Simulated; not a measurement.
# O12Rh6, PBE: a self-consistent calculation at fixed positions

Program: an electronic-structure code (development build), plane waves with its own PAW datasets. The cell is a slab in vacuum. It was generated, and needn't be a real material.

## Input

Lengths are in Å, energies in eV and positions fractional. Keys for the starting density, mixing and convergence are left out.

```yaml
crystal:
  lattice:
    - [4.480343, 0.0, 0.0]
    - [0.172936, -4.442476, 0.0]
    - [0.0, 0.0, 20.009687]
  atoms:
    - { symbol: O, position: [0.297726, 0.255932, 0.034629] }
    - { symbol: O, position: [0.27721, 0.274954, 0.188209] }
    - { symbol: O, position: [0.332646, 0.22879, 0.358181] }
    - { symbol: O, position: [0.84612, 0.191627, 0.121245] }
    - { symbol: O, position: [0.792522, 0.160599, 0.268815] }
    - { symbol: O, position: [0.865634, 0.144799, 0.417128] }
    - { symbol: O, position: [0.662179, 0.682709, 0.037895] }
    - { symbol: O, position: [0.683797, 0.714082, 0.197752] }
    - { symbol: O, position: [0.646656, 0.660006, 0.327777] }
    - { symbol: O, position: [0.168541, 0.78299, 0.11958] }
    - { symbol: O, position: [0.130073, 0.719646, 0.26321] }
    - { symbol: O, position: [0.1783, 0.780509, 0.426945] }
    - { symbol: Rh, position: [0.040862, 0.024167, 0.037464] }
    - { symbol: Rh, position: [0.997591, 0.962741, 0.18204] }
    - { symbol: Rh, position: [0.946382, 0.003667, 0.33471] }
    - { symbol: Rh, position: [0.508662, 0.447226, 0.102661] }
    - { symbol: Rh, position: [0.526219, 0.449027, 0.256852] }
    - { symbol: Rh, position: [0.540194, 0.439365, 0.419209] }
kpoints:
  mp_grid: { grid: [4, 4, 1], shift: [0.5, 0.5, 0.0] }
magnetization:
  spin_polarized: false
scf:
  occupations: { method: fermi_dirac }
  lower_state_search: "off"
hamiltonian:
  pseudopotentials: { kind: paw }
  xc: pbe
basis:
  ecutwfc: 420
```

## Result

- Free energy: -45194.4147 eV per cell, -2510.8008 eV per atom (its zero depends on the PAW datasets)
- Energy extrapolated to zero smearing: -45194.1347 eV per cell
- Valence electrons: 174
- k-points at the start of the run: 8
- Spin: not polarised

Electrons near each atom are the smooth valence density's integral over a sphere (radii in Å: O 0.95, Rh 1.40). The spheres may overlap, only waves up to 11 Å⁻¹ are summed, and the values aren't ionic charges.

| Atom | Electrons |
|---|---|
| O 1 | 6.00 |
| O 2 | 5.72 |
| O 3 | 5.62 |
| O 4 | 5.92 |
| O 5 | 6.12 |
| O 6 | 5.65 |
| O 7 | 5.59 |
| O 8 | 5.77 |
| O 9 | 5.69 |
| O 10 | 5.89 |
| O 11 | 5.64 |
| O 12 | 5.37 |
| Rh 13 | 17.25 |
| Rh 14 | 18.35 |
| Rh 15 | 17.56 |
| Rh 16 | 16.95 |
| Rh 17 | 17.64 |
| Rh 18 | 16.42 |

Long-wave Fourier components of the smooth valence density, as its integral over the cell times exp(-iG·r), in electrons:

| h k l | d, Å | Re | Im |
|---|---|---|---|
| 0 0 1 | 20.010 | 18.9 | -118 |
| 0 0 2 | 10.005 | -14.1 | -7.64 |
| 0 0 3 | 6.670 | 12.5 | -33.1 |
| 0 0 4 | 5.002 | -9.06 | -7.27 |
| 1 0 0 | 4.477 | 2.59 | 6.18 |
| 0 1 0 | 4.442 | 4.24 | -11.8 |
| 1 0 1 | 4.369 | 17.1 | -8.67 |
| 1 0 -1 | 4.369 | 1.06 | -5.89 |
| 0 1 1 | 4.337 | 2.60 | -1.30 |
| 0 1 -1 | 4.337 | 14.6 | 1.74 |
| 1 0 2 | 4.087 | -8.69 | -14.5 |
| 1 0 -2 | 4.087 | 6.07 | -4.06 |
| 0 1 2 | 4.060 | 3.65 | -6.64 |
| 0 1 -2 | 4.060 | -1.77 | -3.14 |

This state isn't known to be the ground state.
